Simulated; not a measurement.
# V2Pb2O6, r2SCAN: a self-consistent calculation at fixed positions

Program: an electronic-structure code (development build), plane waves with its own PAW datasets. The cell matches entry 4000425 of the Crystallography Open Database, at 1.009 times its volume per atom.

## Input

Lengths are in Å, energies in eV and positions fractional. Keys for the starting density, mixing and convergence are left out.

```yaml
crystal:
  lattice:
    - [3.81145888, 3.81145888, 0.0]
    - [3.81145888, -3.81145888, 0.0]
    - [0.0, 0.0, 4.68432163]
  atoms:
    - { symbol: V, position: [0.0, 0.0, 0.0], spin: 2.0 }
    - { symbol: V, position: [0.5, 0.5, 0.0], spin: -2.0 }
    - { symbol: Pb, position: [0.0, 0.5, 0.5708] }
    - { symbol: Pb, position: [0.5, 0.0, 0.5708] }
    - { symbol: O, position: [0.25, 0.25, 0.8806] }
    - { symbol: O, position: [0.75, 0.75, 0.8806] }
    - { symbol: O, position: [0.25, 0.75, 0.8806] }
    - { symbol: O, position: [0.75, 0.25, 0.8806] }
    - { symbol: O, position: [0.0, 0.0, 0.358] }
    - { symbol: O, position: [0.5, 0.5, 0.358] }
kpoints:
  mp_grid: { grid: [4, 4, 4], shift: [0.0, 0.0, 0.5] }
magnetization:
  spin_polarized: true
scf:
  occupations: { method: fermi_dirac, width: 0.1208 }
hamiltonian:
  pseudopotentials: { kind: paw }
  xc: r2scan
basis:
  ecutwfc: 500
```

## Result

- Free energy: -33092.9773 eV per cell, -3309.2977 eV per atom (its zero depends on the PAW datasets)
- Energy extrapolated to zero smearing: -33092.9696 eV per cell
- Valence electrons: 90
- k-points at the start of the run: 12
- Spin: collinear
- Total spin moment of the cell: about 0.0 μB

Electrons near each atom are the smooth valence density's integral over a sphere (radii in Å: V 1.40, Pb 1.40, O 0.95). The spheres may overlap, only waves up to 11 Å⁻¹ are summed, and the values aren't ionic charges. The spin moments are the program's own, from other spheres that don't overlap.

| Atom | Electrons | Spin moment, μB |
|---|---|---|
| V 1 | 13.33 | 0.71 |
| V 2 | 13.33 | -0.71 |
| Pb 3 | 11.90 | 0.00 |
| Pb 4 | 11.90 | 0.00 |
| O 5 | 5.74 | 0.00 |
| O 6 | 5.74 | 0.00 |
| O 7 | 5.74 | 0.00 |
| O 8 | 5.74 | 0.00 |
| O 9 | 5.70 | -0.08 |
| O 10 | 5.70 | 0.08 |

Long-wave Fourier components of the smooth valence density, as its integral over the cell times exp(-iG·r), in electrons:

| h k l | d, Å | Re | Im |
|---|---|---|---|
| 0 0 1 | 4.684 | 11.1 | 15.1 |
| 1 1 0 | 3.812 | 10.5 | 0.00 |
| 1 -1 0 | 3.812 | 10.5 | 0.00 |
| 1 1 1 | 2.956 | 24.0 | -13.3 |
| 1 1 -1 | 2.956 | 24.0 | 13.3 |
| 1 -1 1 | 2.956 | 24.0 | -13.3 |
| 1 -1 -1 | 2.956 | 24.0 | 13.3 |
| 0 2 0 | 2.695 | 19.9 | 0.00 |
| 2 0 0 | 2.695 | 19.9 | 0.00 |
| 0 0 2 | 2.342 | 20.1 | 13.4 |
| 0 2 1 | 2.336 | -12.0 | -11.2 |
| 0 2 -1 | 2.336 | -12.0 | 11.2 |
| 2 0 1 | 2.336 | -12.0 | -11.2 |
| 2 0 -1 | 2.336 | -12.0 | 11.2 |

This state isn't known to be the ground state.
